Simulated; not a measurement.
# Co4N8C4, a composed functional: a self-consistent calculation at fixed positions

Program: an electronic-structure code (development build), plane waves with its own PAW datasets. The cell is a slab in vacuum. It was generated, and needn't be a real material.

## Input

Lengths are in Å, energies in eV and positions fractional. Keys for the starting density, mixing and convergence are left out.

```yaml
crystal:
  lattice:
    - [9.738838, 0.0, 0.0]
    - [-0.008999, -3.328047, 0.0]
    - [0.0, 0.0, 15.698664]
  atoms:
    - { symbol: Co, position: [0.498747, 0.415885, 0.153109] }
    - { symbol: Co, position: [0.500712, 0.922465, 0.335018] }
    - { symbol: Co, position: [0.998999, 0.41552, 0.151384] }
    - { symbol: Co, position: [0.001537, 0.920543, 0.335291] }
    - { symbol: "N", position: [0.381021, 0.924399, 0.091485] }
    - { symbol: "N", position: [0.382543, 0.411, 0.274478] }
    - { symbol: "N", position: [0.88032, 0.414152, 0.0301] }
    - { symbol: "N", position: [0.878695, 0.913793, 0.213538] }
    - { symbol: "N", position: [0.121756, 0.921403, 0.092751] }
    - { symbol: "N", position: [0.123314, 0.418617, 0.274078] }
    - { symbol: "N", position: [0.617013, 0.424029, 0.029099] }
    - { symbol: "N", position: [0.620496, 0.917102, 0.213436] }
    - { symbol: C, position: [0.249148, 0.923538, 0.093083] }
    - { symbol: C, position: [0.250184, 0.419905, 0.27297] }
    - { symbol: C, position: [0.751486, 0.412632, 0.03058] }
    - { symbol: C, position: [0.752137, 0.91465, 0.212876] }
kpoints:
  mp_grid: { grid: [2, 5, 1], shift: [0.5, 0.0, 0.0] }
magnetization:
  spin_polarized: false
scf:
  occupations: { method: fermi_dirac }
  lower_state_search: "off"
hamiltonian:
  pseudopotentials: { kind: paw }
  xc: { exchange: r2scan, correlation: pbe }
basis:
  ecutwfc: 500
```

## Result

- Free energy: -24592.7181 eV per cell, -1537.0449 eV per atom (its zero depends on the PAW datasets)
- Energy extrapolated to zero smearing: -24592.4770 eV per cell
- Valence electrons: 124
- k-points at the start of the run: 5
- Spin: not polarised

Electrons near each atom are the smooth valence density's integral over a sphere (radii in Å: Co 1.39, N 1.02, C 1.06). The spheres may overlap, only waves up to 11 Å⁻¹ are summed, and the values aren't ionic charges.

| Atom | Electrons |
|---|---|
| Co 1 | 16.09 |
| Co 2 | 15.99 |
| Co 3 | 16.06 |
| Co 4 | 15.96 |
| N 5 | 5.12 |
| N 6 | 5.18 |
| N 7 | 5.08 |
| N 8 | 5.29 |
| N 9 | 5.22 |
| N 10 | 5.28 |
| N 11 | 4.95 |
| N 12 | 5.19 |
| C 13 | 4.97 |
| C 14 | 4.97 |
| C 15 | 4.86 |
| C 16 | 4.99 |

Long-wave Fourier components of the smooth valence density, as the integral over the cell of the density times exp(-iG·r), in electrons:

| h k l | d, Å | Re | Im |
|---|---|---|---|
| 0 0 1 | 15.699 | 28.6 | -93.2 |
| 1 0 0 | 9.739 | -0.17 | -0.18 |
| 1 0 1 | 8.276 | -3.88 | 5.43 |
| 1 0 -1 | 8.276 | 4.01 | 5.05 |
| 0 0 2 | 7.849 | -33.0 | -20.8 |
| 1 0 2 | 6.111 | 2.19 | 5.55 |
| 1 0 -2 | 6.111 | -1.48 | 5.87 |
| 0 0 3 | 5.233 | 7.19 | -7.00 |
| 2 0 0 | 4.869 | 49.5 | 0.12 |
| 2 0 1 | 4.651 | -2.36 | -42.0 |
| 2 0 -1 | 4.651 | -2.44 | 43.0 |
| 1 0 3 | 4.610 | -2.90 | -1.28 |
| 1 0 -3 | 4.610 | 2.77 | -0.05 |
| 2 0 2 | 4.138 | -20.9 | 1.78 |

This state isn't known to be the ground state. Spin polarisation was switched off, and a magnetic state may lie much lower.
